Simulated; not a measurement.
# Al3PbI2La4, a composed functional: a self-consistent calculation at fixed positions

Program: an electronic-structure code (development build), plane waves with its own PAW datasets. The cell is a crystal's, with a point defect. It was generated, and needn't be a real material.

## Input

Lengths are in Å, energies in eV and positions fractional. Keys for the starting density, mixing and convergence are left out.

```yaml
crystal:
  lattice:
    - [4.34983, -0.003444, 0.003911]
    - [-2.177898, 3.777923, -0.011233]
    - [0.015751, -0.043139, 17.740444]
  atoms:
    - { symbol: Al, position: [0.683233, 0.352388, 0.013098] }
    - { symbol: Al, position: [0.330357, 0.629073, 0.5081] }
    - { symbol: Pb, position: [0.656545, 0.35701, 0.488274] }
    - { symbol: Al, position: [0.335103, 0.65725, 0.987399] }
    - { symbol: I, position: [0.279489, 0.657252, 0.251173] }
    - { symbol: I, position: [0.640882, 0.29202, 0.760106] }
    - { symbol: La, position: [0.003764, 0.94568, 0.122184] }
    - { symbol: La, position: [0.982399, 0.997422, 0.603528] }
    - { symbol: La, position: [0.045957, 0.061016, 0.387066] }
    - { symbol: La, position: [0.0518, 0.032485, 0.881164] }
kpoints:
  mp_grid: { grid: [5, 5, 1], shift: [0.0, 0.5, 0.0] }
magnetization:
  spin_polarized: false
scf:
  occupations: { method: gaussian, width: 0.0107 }
  lower_state_search: "off"
hamiltonian:
  pseudopotentials: { kind: paw }
  xc: { exchange: r2scan, correlation: pbesol }
basis:
  ecutwfc: 500
```

## Result

- Free energy: -53744.5727 eV per cell, -5374.4573 eV per atom (its zero depends on the PAW datasets)
- Energy extrapolated to zero smearing: -53744.5725 eV per cell
- Valence electrons: 101
- k-points at the start of the run: 13
- Spin: not polarised

Electrons near each atom are the smooth valence density's integral over a sphere (radii in Å: Al 1.40, Pb 1.40, I 1.40, La 1.40). The spheres may overlap, only waves up to 11 Å⁻¹ are summed, and the values aren't ionic charges.

| Atom | Electrons |
|---|---|
| Al 1 | 2.27 |
| Al 2 | 2.66 |
| Pb 3 | 12.63 |
| Al 4 | 2.27 |
| I 5 | 15.18 |
| I 6 | 15.17 |
| La 7 | 8.20 |
| La 8 | 8.30 |
| La 9 | 8.33 |
| La 10 | 8.22 |

Long-wave Fourier components of the smooth valence density, as its integral over the cell times exp(-iG·r), in electrons:

| h k l | d, Å | Re | Im |
|---|---|---|---|
| 0 0 1 | 17.740 | -10.9 | -1.55 |
| 0 0 2 | 8.870 | -5.87 | 4.09 |
| 0 0 3 | 5.913 | -15.1 | -1.05 |
| 0 0 4 | 4.435 | 14.8 | -1.93 |
| 0 1 0 | 3.776 | 3.58 | -9.22 |
| 1 -1 0 | 3.772 | 1.73 | -10.7 |
| 1 0 0 | 3.767 | 4.93 | 1.34 |
| 0 1 -1 | 3.697 | -16.7 | 3.67 |
| 1 -1 1 | 3.692 | 16.9 | 5.99 |
| 0 1 1 | 3.690 | 25.5 | 11.4 |
| 1 -1 -1 | 3.686 | -15.2 | 2.53 |
| 1 0 -1 | 3.685 | 23.7 | -1.09 |
| 1 0 1 | 3.684 | -16.7 | -11.9 |
| 0 0 5 | 3.548 | -2.54 | -1.56 |

This state isn't known to be the ground state.
